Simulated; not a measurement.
# F6Cs2Cu, r2SCAN: a self-consistent calculation at fixed positions

Program: an electronic-structure code (development build), plane waves with its own PAW datasets. The cell is a slab in vacuum. It was generated, and needn't be a real material.

## Input

Lengths are in Å, energies in eV and positions fractional. Keys for the starting density, mixing and convergence are left out.

```yaml
crystal:
  lattice:
    - [6.295197, 0.0, 0.0]
    - [-0.228336, -6.267731, 0.0]
    - [0.0, 0.0, 19.88385216]
  atoms:
    - { symbol: F, position: [0.797507, 0.589005, 0.56458403] }
    - { symbol: F, position: [0.441537, 0.203937, 0.57028145] }
    - { symbol: F, position: [0.108125, 0.89116, 0.42748256] }
    - { symbol: F, position: [0.437101, 0.605879, 0.57251744] }
    - { symbol: F, position: [0.600691, 0.448855, 0.48664723] }
    - { symbol: F, position: [0.808778, 0.217884, 0.56203321] }
    - { symbol: Cs, position: [0.076692, 0.402446, 0.46572835] }
    - { symbol: Cs, position: [0.613298, 0.876612, 0.46096963] }
    - { symbol: Cu, position: [0.600237, 0.40997, 0.57098959] }
kpoints:
  mp_grid: { grid: [3, 3, 1], shift: [0.0, 0.5, 0.0] }
magnetization:
  spin_polarized: false
scf:
  occupations: { method: fermi_dirac }
  lower_state_search: "off"
hamiltonian:
  pseudopotentials: { kind: paw }
  xc: r2scan
efield:
  axis: 3
  dipole_correction: true
basis:
  ecutwfc: 500
```

## Result

- Free energy: -22859.8936 eV per cell, -2539.9882 eV per atom (its zero depends on the PAW datasets)
- Energy extrapolated to zero smearing: -22859.7840 eV per cell
- Valence electrons: 79
- k-points at the start of the run: 5
- Spin: not polarised

Electrons near each atom are the smooth valence density's integral over a sphere (radii in Å: F 0.96, Cs 1.40, Cu 1.40). The spheres may overlap, only waves up to 11 Å⁻¹ are summed, and the values aren't ionic charges.

| Atom | Electrons |
|---|---|
| F 1 | 6.80 |
| F 2 | 6.83 |
| F 3 | 6.60 |
| F 4 | 6.80 |
| F 5 | 6.80 |
| F 6 | 6.69 |
| Cs 7 | 6.69 |
| Cs 8 | 6.69 |
| Cu 9 | 22.50 |

Long-wave Fourier components of the smooth valence density, as its integral over the cell times exp(-iG·r), in electrons:

| h k l | d, Å | Re | Im |
|---|---|---|---|
| 0 0 1 | 19.884 | -72.6 | 12.0 |
| 0 0 2 | 9.942 | 55.1 | -21.2 |
| 0 0 3 | 6.628 | -30.6 | 25.5 |
| 1 0 0 | 6.291 | -21.1 | 18.7 |
| 0 1 0 | 6.268 | -23.9 | -11.5 |
| 1 0 1 | 5.998 | 11.0 | -29.1 |
| 1 0 -1 | 5.998 | 27.6 | -5.93 |
| 0 1 1 | 5.978 | 30.2 | -0.62 |
| 0 1 -1 | 5.978 | 14.2 | 21.9 |
| 1 0 2 | 5.316 | 0.44 | 34.4 |
| 1 0 -2 | 5.316 | -29.1 | -6.25 |
| 0 1 2 | 5.302 | -31.7 | 11.5 |
| 0 1 -2 | 5.302 | -3.21 | -28.1 |
| 0 0 4 | 4.971 | 4.77 | -24.0 |

This state isn't known to be the ground state.
